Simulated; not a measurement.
# PdLu2O3, PBEsol with spin-orbit coupling: a self-consistent calculation at fixed positions

Program: an electronic-structure code (development build), plane waves with its own PAW datasets. The cell is a known structure type with other elements put in, at an estimated volume. It was generated, and needn't be a real material.

## Input

Lengths are in Å, energies in eV and positions fractional. Keys for the starting density, mixing and convergence are left out.

```yaml
crystal:
  lattice:
    - [0.0, 3.822864, 0.0]
    - [3.392789, 0.0, 0.0]
    - [1.696394, 1.911432, -6.163794]
  atoms:
    - { symbol: Pd, position: [0.5, 0.0, 0.0], spin: 1, spin_axis: [0.25423, 0.28646, -0.92375] }
    - { symbol: Lu, position: [0.14752, 0.64752, 0.70496] }
    - { symbol: Lu, position: [0.85248, 0.35248, 0.29504] }
    - { symbol: O, position: [0.34021, 0.84021, 0.31958] }
    - { symbol: O, position: [0.65979, 0.15979, 0.68042] }
    - { symbol: O, position: [0.0, 0.0, 0.0] }
kpoints:
  mp_grid: { grid: [5, 6, 3], shift: [0.0, 0.0, 0.0] }
magnetization:
  noncollinear: true
  spin_orbit: true
scf:
  occupations: { method: fermi_dirac }
hamiltonian:
  pseudopotentials: { kind: paw_fr }
  xc: pbesol
basis:
  ecutwfc: 420
```

## Result

- Free energy: -37851.4330 eV per cell, -6308.5722 eV per atom (its zero depends on the PAW datasets)
- Energy extrapolated to zero smearing: -37851.3901 eV per cell
- Valence electrons: 86
- k-points at the start of the run: 46
- Spin: spinor wavefunctions, with every site's spin moment under 0.01 μB

Electrons near each atom are the smooth valence density's integral over a sphere (radii in Å: Pd 1.40, Lu 1.40, O 0.95). The spheres may overlap, only waves up to 11 Å⁻¹ are summed, and the values aren't ionic charges.

| Atom | Electrons |
|---|---|
| Pd 1 | 18.25 |
| Lu 2 | 22.83 |
| Lu 3 | 22.83 |
| O 4 | 5.64 |
| O 5 | 5.64 |
| O 6 | 5.79 |

Long-wave Fourier components of the smooth valence density, as its integral over the cell times exp(-iG·r), in electrons:

| h k l | d, Å | Re | Im |
|---|---|---|---|
| 0 0 1 | 6.164 | 4.43 | 0.00 |
| 1 0 0 | 3.651 | 9.11 | 0.00 |
| 1 0 1 | 3.651 | 9.11 | 0.00 |
| 0 1 0 | 3.271 | 0.34 | 0.00 |
| 0 1 1 | 3.271 | 0.34 | 0.00 |
| 0 0 2 | 3.082 | -18.7 | 0.00 |
| 1 0 -1 | 2.799 | -29.2 | 0.00 |
| 1 0 2 | 2.799 | -29.2 | 0.00 |
| 0 1 -1 | 2.616 | 35.7 | 0.00 |
| 0 1 2 | 2.616 | 35.7 | 0.00 |
| 1 1 1 | 2.538 | -44.6 | 0.00 |
| 1 -1 0 | 2.538 | -44.6 | 0.00 |
| 1 1 0 | 2.346 | 5.73 | 0.00 |
| 1 -1 1 | 2.346 | 5.73 | 0.00 |

This state isn't known to be the ground state.
